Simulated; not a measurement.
# KF3Mg, a composed functional: a self-consistent calculation at fixed positions

Program: an electronic-structure code (development build), plane waves with its own PAW datasets. The cell is a crystal's, with a point defect. It was generated, and needn't be a real material.

## Input

Lengths are in Å, energies in eV and positions fractional. Keys for the starting density, mixing and convergence are left out.

```yaml
crystal:
  lattice:
    - [3.995232, 0.045262, 0.044739]
    - [0.045262, 3.982468, -0.021565]
    - [0.044739, -0.021565, 3.974979]
  atoms:
    - { symbol: K, position: [0.493917, 0.502063, 0.507698] }
    - { symbol: F, position: [0.00899, 0.996235, 0.004838] }
    - { symbol: F, position: [0.506193, 0.995512, 0.003872] }
    - { symbol: Mg, position: [0.983756, 0.495648, 0.007761] }
    - { symbol: F, position: [2.0e-05, 0.986538, 0.497155] }
kpoints:
  mp_grid: { grid: [5, 5, 5], shift: [0.5, 0.0, 0.0] }
magnetization:
  spin_polarized: false
scf:
  occupations: { method: fermi_dirac }
  lower_state_search: "off"
hamiltonian:
  pseudopotentials: { kind: paw }
  xc: { exchange: rpw86, correlation: lda }
basis:
  ecutwfc: 420
```

## Result

- Free energy: -5993.7294 eV per cell, -1198.7459 eV per atom (its zero depends on the PAW datasets)
- Energy extrapolated to zero smearing: -5993.6952 eV per cell
- Valence electrons: 40
- k-points at the start of the run: 63
- Spin: not polarised

Electrons near each atom are the smooth valence density's integral over a sphere (radii in Å: K 1.40, F 0.96, Mg 1.40). The spheres may overlap, only waves up to 11 Å⁻¹ are summed, and the values aren't ionic charges.

| Atom | Electrons |
|---|---|
| K 1 | 7.93 |
| F 2 | 6.79 |
| F 3 | 6.70 |
| Mg 4 | 8.99 |
| F 5 | 6.69 |

Long-wave Fourier components of the smooth valence density, as its integral over the cell times exp(-iG·r), in electrons:

| h k l | d, Å | Re | Im |
|---|---|---|---|
| 1 0 0 | 3.994 | 7.70 | 0.46 |
| 0 1 0 | 3.982 | 4.89 | 0.73 |
| 0 0 1 | 3.974 | 7.75 | -0.52 |
| 1 1 0 | 2.853 | 3.33 | -0.42 |
| 1 0 1 | 2.849 | 6.32 | 0.11 |
| 0 1 -1 | 2.829 | 3.28 | -0.15 |
| 0 1 1 | 2.797 | 3.23 | -0.70 |
| 1 -1 0 | 2.788 | 3.16 | -0.79 |
| 1 0 -1 | 2.786 | 6.14 | 1.47 |
| 1 1 1 | 2.326 | -14.7 | -1.03 |
| 1 1 -1 | 2.308 | -14.5 | -1.78 |
| 1 -1 1 | 2.308 | -14.6 | 0.06 |
| 1 -1 -1 | 2.257 | -14.3 | -0.69 |
| 2 0 0 | 1.997 | 20.7 | 0.63 |

This state isn't known to be the ground state.
